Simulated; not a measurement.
# Sb4Se4I4, PBE: a self-consistent calculation at fixed positions

Program: an electronic-structure code (development build), plane waves with its own PAW datasets. The cell is strained, with displaced atoms. It was generated, and needn't be a real material.

## Input

Lengths are in Å, energies in eV and positions fractional. Keys for the starting density, mixing and convergence are left out.

```yaml
crystal:
  lattice:
    - [8.847646, 0.015575, 0.05936]
    - [0.00739, 4.138226, 0.021171]
    - [0.071058, 0.053412, 10.552822]
  atoms:
    - { symbol: Sb, position: [0.12664, 0.222516, 0.125078] }
    - { symbol: Sb, position: [0.396579, 0.738672, 0.634537] }
    - { symbol: Sb, position: [0.627097, 0.291579, 0.375984] }
    - { symbol: Sb, position: [0.876313, 0.759789, 0.85642] }
    - { symbol: Se, position: [0.802446, 0.257415, 0.036745] }
    - { symbol: Se, position: [0.668713, 0.736464, 0.55506] }
    - { symbol: Se, position: [0.3507, 0.238939, 0.449512] }
    - { symbol: Se, position: [0.171902, 0.727222, 0.952003] }
    - { symbol: I, position: [0.513435, 0.232247, 0.823073] }
    - { symbol: I, position: [0.968477, 0.761147, 0.323969] }
    - { symbol: I, position: [0.033957, 0.175399, 0.668748] }
    - { symbol: I, position: [0.478581, 0.733808, 0.170443] }
kpoints:
  mp_grid: { grid: [2, 4, 2], shift: [0.0, 0.0, 0.5] }
magnetization:
  spin_polarized: false
scf:
  occupations: { method: fermi_dirac }
  lower_state_search: "off"
hamiltonian:
  pseudopotentials: { kind: paw }
  xc: pbe
basis:
  ecutwfc: 420
```

## Result

- Free energy: -77868.8878 eV per cell, -6489.0740 eV per atom (its zero depends on the PAW datasets)
- Energy extrapolated to zero smearing: -77868.8868 eV per cell
- Valence electrons: 192
- k-points at the start of the run: 8
- Spin: not polarised

Electrons near each atom are the smooth valence density's integral over a sphere (radii in Å: Sb 1.40, Se 1.40, I 1.40). The spheres may overlap, only waves up to 11 Å⁻¹ are summed, and the values aren't ionic charges.

| Atom | Electrons |
|---|---|
| Sb 1 | 12.78 |
| Sb 2 | 12.93 |
| Sb 3 | 12.91 |
| Sb 4 | 12.82 |
| Se 5 | 14.80 |
| Se 6 | 15.01 |
| Se 7 | 14.96 |
| Se 8 | 14.89 |
| I 9 | 15.07 |
| I 10 | 15.06 |
| I 11 | 15.07 |
| I 12 | 15.04 |

Long-wave Fourier components of the smooth valence density, as its integral over the cell times exp(-iG·r), in electrons:

| h k l | d, Å | Re | Im |
|---|---|---|---|
| 0 0 1 | 10.552 | -0.36 | 3.13 |
| 1 0 0 | 8.847 | -5.86 | 2.31 |
| 1 0 1 | 6.825 | 24.4 | -2.10 |
| 1 0 -1 | 6.735 | 23.9 | -2.09 |
| 0 0 2 | 5.276 | 9.64 | -0.58 |
| 1 0 2 | 4.558 | -14.4 | 3.26 |
| 1 0 -2 | 4.505 | 8.96 | -0.87 |
| 2 0 0 | 4.423 | 23.7 | -0.95 |
| 0 1 0 | 4.138 | 3.05 | 1.71 |
| 2 0 1 | 4.099 | -13.3 | -1.11 |
| 2 0 -1 | 4.060 | -2.63 | -4.80 |
| 0 1 1 | 3.866 | -4.26 | 5.41 |
| 0 1 -1 | 3.839 | 2.12 | -6.27 |
| 1 1 0 | 3.753 | 7.77 | -0.21 |

This state isn't known to be the ground state.
